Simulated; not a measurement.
# CSn2H7, PBE: a self-consistent calculation at fixed positions

Program: an electronic-structure code (development build), plane waves with its own PAW datasets. The system is an isolated atom, molecule or cluster in a periodic box.

## Input

Lengths are in Å, energies in eV and positions fractional. Keys for the starting density, mixing and convergence are left out.

```yaml
crystal:
  lattice:
    - [11.748685, 0.0, 0.0]
    - [0.0, 10.855002, 0.0]
    - [0.0, 0.0, 12.927238]
  atoms:
    - { symbol: C, position: [0.39619495, 0.574741323, 0.616898491], spin: 1.0 }
    - { symbol: Sn, position: [0.558809639, 0.500004172, 0.567079366], spin: 0.0 }
    - { symbol: Sn, position: [0.567481249, 0.49698346, 0.352159224], spin: 0.0 }
    - { symbol: H, position: [0.329947761, 0.537647479, 0.570386368], spin: 0.0 }
    - { symbol: H, position: [0.381249789, 0.550890496, 0.696403765], spin: 0.0 }
    - { symbol: H, position: [0.572324009, 0.35689787, 0.612508821], spin: 0.0 }
    - { symbol: H, position: [0.664656878, 0.590875113, 0.613107212], spin: 0.0 }
    - { symbol: H, position: [0.592125198, 0.64310213, 0.306967511], spin: 0.0 }
    - { symbol: H, position: [0.441139521, 0.444313197, 0.303596235], spin: 0.0 }
    - { symbol: H, position: [0.670052239, 0.401591078, 0.312766554], spin: 0.0 }
kpoints:
  mp_grid: { grid: [1, 1, 1], shift: [0.0, 0.0, 0.0] }
magnetization:
  spin_polarized: true
scf:
  occupations: { method: gaussian, width: 0.1122 }
hamiltonian:
  pseudopotentials: { kind: paw }
  xc: pbe
basis:
  ecutwfc: 420
```

## Result

- Free energy: -12406.3392 eV per cell, -1240.6339 eV per atom (its zero depends on the PAW datasets)
- Energy extrapolated to zero smearing: -12406.3392 eV per cell
- Valence electrons: 39
- k-points at the start of the run: 1
- Spin: collinear
- Total spin moment of the cell: about 1.0 μB

Electrons near each atom are the smooth valence density's integral over a sphere (radii in Å: C 1.06, Sn 1.40, H 0.66). The spheres may overlap, only waves up to 11 Å⁻¹ are summed, and the values aren't ionic charges. The spin moments are the program's own, from other spheres that don't overlap.

| Atom | Electrons | Spin moment, μB |
|---|---|---|
| C 1 | 4.03 | 0.16 |
| Sn 2 | 12.57 | 0.00 |
| Sn 3 | 12.58 | 0.00 |
| H 4 | 0.90 | 0.00 |
| H 5 | 0.89 | 0.00 |
| H 6 | 0.67 | 0.03 |
| H 7 | 0.66 | 0.00 |
| H 8 | 0.65 | 0.00 |
| H 9 | 0.66 | 0.00 |
| H 10 | 0.67 | 0.00 |

Long-wave Fourier components of the smooth valence density, as its integral over the cell times exp(-iG·r), in electrons:

| h k l | d, Å | Re | Im |
|---|---|---|---|
| 0 0 1 | 12.927 | -27.0 | -2.83 |
| 1 0 0 | 11.749 | -32.5 | 8.81 |
| 0 1 0 | 10.855 | -35.5 | 1.69 |
| 1 0 1 | 8.694 | 27.6 | -3.32 |
| 1 0 -1 | 8.694 | 17.7 | -8.92 |
| 0 1 1 | 8.313 | 23.1 | 1.59 |
| 0 1 -1 | 8.313 | 26.5 | -4.01 |
| 1 1 0 | 7.973 | 31.1 | -9.18 |
| 1 -1 0 | 7.973 | 28.4 | -6.95 |
| 1 1 1 | 6.786 | -25.3 | 4.50 |
| 1 1 -1 | 6.786 | -18.5 | 8.39 |
| 1 -1 1 | 6.786 | -25.4 | 1.36 |
| 1 -1 -1 | 6.786 | -14.6 | 8.59 |
| 0 0 2 | 6.464 | 3.03 | -2.28 |

This state isn't known to be the ground state.
